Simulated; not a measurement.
# Sb4Br4S4, r2SCAN: a self-consistent calculation at fixed positions

Program: an electronic-structure code (development build), plane waves with its own PAW datasets. The cell is a slab in vacuum. It was generated, and needn't be a real material.

## Input

Lengths are in Å, energies in eV and positions fractional. Keys for the starting density, mixing and convergence are left out.

```yaml
crystal:
  lattice:
    - [7.933533, 0.0, 0.0]
    - [0.078072, -3.955493, 0.0]
    - [0.0, 0.0, 26.25123905]
  atoms:
    - { symbol: Sb, position: [0.109704, 0.247994, 0.32379424] }
    - { symbol: Sb, position: [0.910902, 0.781505, 0.608189] }
    - { symbol: Sb, position: [0.625456, 0.264838, 0.41184225] }
    - { symbol: Sb, position: [0.389331, 0.785973, 0.51551324] }
    - { symbol: Br, position: [0.538756, 0.28435, 0.59156664] }
    - { symbol: Br, position: [0.488782, 0.772029, 0.343961] }
    - { symbol: Br, position: [0.037564, 0.289061, 0.53287385] }
    - { symbol: Br, position: [0.998893, 0.774443, 0.39339122] }
    - { symbol: S, position: [0.857946, 0.278934, 0.67620576] }
    - { symbol: S, position: [0.191089, 0.780729, 0.63905105] }
    - { symbol: S, position: [0.35456, 0.264833, 0.44692834] }
    - { symbol: S, position: [0.676054, 0.737098, 0.48366453] }
kpoints:
  mp_grid: { grid: [3, 5, 1], shift: [0.5, 0.5, 0.0] }
magnetization:
  spin_polarized: false
scf:
  occupations: { method: fermi_dirac }
  lower_state_search: "off"
hamiltonian:
  pseudopotentials: { kind: paw }
  xc: r2scan
efield:
  axis: 3
  dipole_correction: true
basis:
  ecutwfc: 500
```

## Result

- Free energy: -40791.2717 eV per cell, -3399.2726 eV per atom (its zero depends on the PAW datasets)
- Energy extrapolated to zero smearing: -40791.0643 eV per cell
- Valence electrons: 112
- k-points at the start of the run: 8
- Spin: not polarised

Electrons near each atom are the smooth valence density's integral over a sphere (radii in Å: Sb 1.40, Br 1.40, S 1.32). The spheres may overlap, only waves up to 11 Å⁻¹ are summed, and the values aren't ionic charges.

| Atom | Electrons |
|---|---|
| Sb 1 | 12.78 |
| Sb 2 | 12.92 |
| Sb 3 | 12.96 |
| Sb 4 | 12.86 |
| Br 5 | 5.99 |
| Br 6 | 6.05 |
| Br 7 | 6.06 |
| Br 8 | 5.98 |
| S 9 | 5.01 |
| S 10 | 5.08 |
| S 11 | 5.40 |
| S 12 | 5.30 |

Long-wave Fourier components of the smooth valence density, as its integral over the cell times exp(-iG·r), in electrons:

| h k l | d, Å | Re | Im |
|---|---|---|---|
| 0 0 1 | 26.251 | -85.4 | -7.81 |
| 0 0 2 | 13.126 | 28.5 | 5.91 |
| 0 0 3 | 8.750 | 14.5 | 3.48 |
| 1 0 0 | 7.932 | 1.60 | -1.10 |
| 1 0 1 | 7.593 | -2.49 | 6.61 |
| 1 0 -1 | 7.593 | 13.1 | -7.19 |
| 1 0 2 | 6.789 | -13.4 | -11.1 |
| 1 0 -2 | 6.789 | -22.8 | 14.3 |
| 0 0 4 | 6.563 | -20.8 | -9.11 |
| 1 0 3 | 5.877 | 29.4 | 16.9 |
| 1 0 -3 | 5.877 | 15.6 | -12.5 |
| 0 0 5 | 5.250 | 4.45 | 4.48 |
| 1 0 4 | 5.056 | -28.5 | -21.8 |
| 1 0 -4 | 5.056 | 0.44 | -0.64 |

This state isn't known to be the ground state.
